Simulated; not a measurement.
# CdCrF6, r2SCAN +U: a self-consistent calculation at fixed positions

Program: an electronic-structure code (development build), plane waves with its own PAW datasets. The cell is strained, with displaced atoms. It was generated, and needn't be a real material.

## Input

Lengths are in Å, energies in eV and positions fractional. Keys for the starting density, mixing and convergence are left out.

```yaml
crystal:
  lattice:
    - [2.400955, 4.363228, 0.199893]
    - [-2.561381, 4.45585, 0.118754]
    - [0.127538, -2.771768, 4.627506]
  atoms:
    - { symbol: Cd, position: [0.502715, 0.500173, 0.523307] }
    - { symbol: Cr, position: [0.992896, 0.990547, 0.978722] }
    - { symbol: F, position: [0.219403, 0.607075, 0.78707] }
    - { symbol: F, position: [0.926549, 0.228705, 0.790042] }
    - { symbol: F, position: [0.607974, 0.929511, 0.784186] }
    - { symbol: F, position: [0.793373, 0.330409, 0.20941] }
    - { symbol: F, position: [0.069694, 0.781383, 0.255907] }
    - { symbol: F, position: [0.366266, 0.080946, 0.22628] }
kpoints:
  mp_grid: { grid: [4, 4, 4], shift: [0.0, 0.0, 0.0] }
magnetization:
  spin_polarized: true
scf:
  occupations: { method: cold, width: 0.0273 }
hamiltonian:
  pseudopotentials: { kind: paw }
  xc: r2scan
  hubbard:
    projectors: all-electron-ortho-atomic
    sites: [{ species: Cr, l: d, u_eff: 6.84 }]
basis:
  ecutwfc: 500
```

## Result

- Free energy: -16507.3782 eV per cell, -2063.4223 eV per atom (its zero depends on the PAW datasets)
- Energy extrapolated to zero smearing: -16507.3782 eV per cell
- Valence electrons: 76
- k-points at the start of the run: 36
- Spin: collinear
- Total spin moment of the cell: about 2.0 μB

Electrons near each atom are the smooth valence density's integral over a sphere (radii in Å: Cd 1.40, Cr 1.40, F 0.96). The spheres may overlap, only waves up to 11 Å⁻¹ are summed, and the values aren't ionic charges. The spin moments are the program's own, from other spheres that don't overlap.

| Atom | Electrons | Spin moment, μB |
|---|---|---|
| Cd 1 | 18.60 | -0.01 |
| Cr 2 | 15.23 | 1.64 |
| F 3 | 6.81 | -0.03 |
| F 4 | 6.79 | -0.03 |
| F 5 | 6.75 | 0.00 |
| F 6 | 6.82 | -0.03 |
| F 7 | 6.72 | -0.04 |
| F 8 | 6.73 | -0.01 |

Eigenvalues of the Hubbard occupation matrices (spin up; spin down):

- Cr 2 3d: 0.24 0.31 0.39 0.97 0.97; 0.09 0.11 0.15 0.25 0.28

Long-wave Fourier components of the smooth valence density, as its integral over the cell times exp(-iG·r), in electrons:

| h k l | d, Å | Re | Im |
|---|---|---|---|
| 0 0 1 | 4.723 | 1.51 | 3.52 |
| 0 1 0 | 4.202 | 0.16 | -1.31 |
| 1 0 0 | 4.144 | -0.19 | -0.03 |
| 1 1 -1 | 4.117 | -1.72 | -1.70 |
| 1 1 0 | 3.864 | 27.8 | 1.24 |
| 0 1 -1 | 3.723 | 27.7 | 1.44 |
| 1 0 -1 | 3.545 | 26.6 | 3.33 |
| 1 0 1 | 2.811 | 19.6 | -0.84 |
| 0 1 1 | 2.765 | 19.0 | -3.83 |
| 1 1 -2 | 2.666 | 21.5 | 0.90 |
| 1 2 -1 | 2.568 | 5.88 | -0.14 |
| 2 1 -1 | 2.482 | 6.95 | -0.45 |
| 1 -1 0 | 2.479 | 5.27 | 1.28 |
| 1 1 1 | 2.465 | -6.01 | 1.32 |

This state isn't known to be the ground state.
